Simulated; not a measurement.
# O2Ce2Te, r2SCAN +U with spin-orbit coupling: a self-consistent calculation at fixed positions

Program: an electronic-structure code (development build), plane waves with its own PAW datasets. The cell is a known structure type with other elements put in, at an estimated volume. It was generated, and needn't be a real material.

## Input

Lengths are in Å, energies in eV and positions fractional. Keys for the starting density, mixing and convergence are left out.

```yaml
crystal:
  lattice:
    - [0.0, 3.998731, 0.0]
    - [3.998731, 0.0, 0.0]
    - [1.999365, 1.999365, -6.328181]
  atoms:
    - { symbol: O, position: [0.25, 0.75, 0.5] }
    - { symbol: O, position: [0.75, 0.25, 0.5] }
    - { symbol: Ce, position: [0.33996, 0.33996, 0.32008], spin: 1, spin_axis: [0.28846, 0.28846, -0.91301] }
    - { symbol: Ce, position: [0.66004, 0.66004, 0.67992], spin: 1, spin_axis: [0.28846, 0.28846, -0.91301] }
    - { symbol: Te, position: [0.0, 0.0, 0.0] }
kpoints:
  mp_grid: { grid: [5, 5, 3], shift: [0.0, 0.0, 0.0] }
magnetization:
  noncollinear: true
  spin_orbit: true
scf:
  occupations: { method: fermi_dirac }
hamiltonian:
  pseudopotentials: { kind: paw_fr }
  xc: r2scan
  hubbard:
    sites: [{ species: Ce, l: f, u_eff: 6.14 }]
    projectors: all-electron-ortho-atomic
basis:
  ecutwfc: 500
```

## Result

- Free energy: -21280.1024 eV per cell, -4256.0205 eV per atom (its zero depends on the PAW datasets)
- Energy extrapolated to zero smearing: -21280.1024 eV per cell
- Valence electrons: 52
- k-points at the start of the run: 75 (the crystal's symmetry wasn't imposed)
- Spin: spinor wavefunctions
- Total spin moment of the cell: about (0.6, 0.6, -1.8) μB

Electrons near each atom are the smooth valence density's integral over a sphere (radii in Å: O 0.95, Ce 1.40, Te 1.40). The spheres may overlap, only waves up to 11 Å⁻¹ are summed, and the values aren't ionic charges. The spin moments are the program's own, under a smooth weight round each atom that overlaps its neighbours', so an atom can show some of a neighbour's spin and they needn't add up to the total.

| Atom | Electrons | Spin moment (x, y, z), μB |
|---|---|---|
| O 1 | 5.82 | 0.01, 0.01, -0.02 |
| O 2 | 5.82 | 0.01, 0.01, -0.02 |
| Ce 3 | 9.42 | 0.26, 0.26, -0.83 |
| Ce 4 | 9.42 | 0.26, 0.26, -0.83 |
| Te 5 | 14.29 | 0.00, 0.00, 0.01 |

Eigenvalues of the Hubbard occupation matrices (spin and orbital together):

- Ce 3 4f: 0.01 0.01 0.01 0.01 0.01 0.01 0.01 0.01 0.01 0.01 0.01 0.02 0.02 1.00
- Ce 4 4f: 0.01 0.01 0.01 0.01 0.01 0.01 0.01 0.01 0.01 0.01 0.01 0.02 0.02 1.00

Long-wave Fourier components of the smooth valence density, as its integral over the cell times exp(-iG·r), in electrons:

| h k l | d, Å | Re | Im |
|---|---|---|---|
| 0 0 1 | 6.328 | -5.34 | 0.00 |
| 0 1 0 | 3.813 | 4.57 | 0.00 |
| 1 0 0 | 3.813 | 4.57 | 0.00 |
| 0 1 1 | 3.813 | 4.57 | 0.00 |
| 1 0 1 | 3.813 | 4.57 | 0.00 |
| 0 0 2 | 3.164 | 12.9 | 0.00 |
| 0 1 -1 | 2.902 | 17.9 | -0.01 |
| 1 0 -1 | 2.902 | 17.9 | 0.01 |
| 0 1 2 | 2.902 | 17.9 | 0.01 |
| 1 0 2 | 2.902 | 17.9 | -0.01 |
| 1 -1 0 | 2.828 | 8.40 | 0.00 |
| 1 1 1 | 2.828 | 8.40 | 0.00 |
| 1 1 0 | 2.582 | 13.3 | 0.00 |
| 1 -1 1 | 2.582 | 13.3 | 0.00 |

This state isn't known to be the ground state. An open f shell has many self-consistent states, and a run often ends in a higher one.
